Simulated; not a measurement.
# ZrAl3, r2SCAN: a self-consistent calculation at fixed positions

Program: an electronic-structure code (development build), plane waves with its own PAW datasets. The cell is a known structure type with other elements put in, at an estimated volume. It was generated, and needn't be a real material.

## Input

Lengths are in Å, energies in eV and positions fractional. Keys for the starting density, mixing and convergence are left out.

```yaml
crystal:
  lattice:
    - [3.912003, 0.0, 0.0]
    - [0.0, 3.912003, 0.0]
    - [0.0, 0.0, 3.912003]
  atoms:
    - { symbol: Zr, position: [0.0, 0.0, 0.0] }
    - { symbol: Al, position: [0.0, 0.5, 0.5] }
    - { symbol: Al, position: [0.5, 0.0, 0.5] }
    - { symbol: Al, position: [0.5, 0.5, 0.0] }
kpoints:
  mp_grid: { grid: [5, 5, 5], shift: [0.0, 0.0, 0.0] }
magnetization:
  spin_polarized: false
scf:
  occupations: { method: gaussian, width: 0.0569 }
  lower_state_search: "off"
hamiltonian:
  pseudopotentials: { kind: paw }
  xc: r2scan
basis:
  ecutwfc: 500
```

## Result

- Free energy: -5817.8437 eV per cell, -1454.4609 eV per atom (its zero depends on the PAW datasets)
- Energy extrapolated to zero smearing: -5817.8406 eV per cell
- Valence electrons: 21
- k-points at the start of the run: 10
- Spin: not polarised

Electrons near each atom are the smooth valence density's integral over a sphere (radii in Å: Zr 1.40, Al 1.40). The spheres may overlap, only waves up to 11 Å⁻¹ are summed, and the values aren't ionic charges.

| Atom | Electrons |
|---|---|
| Zr 1 | 10.48 |
| Al 2 | 2.50 |
| Al 3 | 2.50 |
| Al 4 | 2.50 |

Long-wave Fourier components of the smooth valence density, as its integral over the cell times exp(-iG·r), in electrons:

| h k l | d, Å | Re | Im |
|---|---|---|---|
| 0 0 1 | 3.912 | 6.62 | 0.00 |
| 0 1 0 | 3.912 | 6.62 | 0.00 |
| 1 0 0 | 3.912 | 6.62 | 0.00 |
| 0 1 1 | 2.766 | 5.00 | 0.00 |
| 0 1 -1 | 2.766 | 5.00 | 0.00 |
| 1 0 1 | 2.766 | 5.00 | 0.00 |
| 1 0 -1 | 2.766 | 5.00 | 0.00 |
| 1 1 0 | 2.766 | 5.00 | 0.00 |
| 1 -1 0 | 2.766 | 5.00 | 0.00 |
| 1 1 1 | 2.259 | 3.84 | 0.00 |
| 1 1 -1 | 2.259 | 3.84 | 0.00 |
| 1 -1 1 | 2.259 | 3.84 | 0.00 |
| 1 -1 -1 | 2.259 | 3.84 | 0.00 |
| 0 0 2 | 1.956 | 2.45 | 0.00 |

This state isn't known to be the ground state.
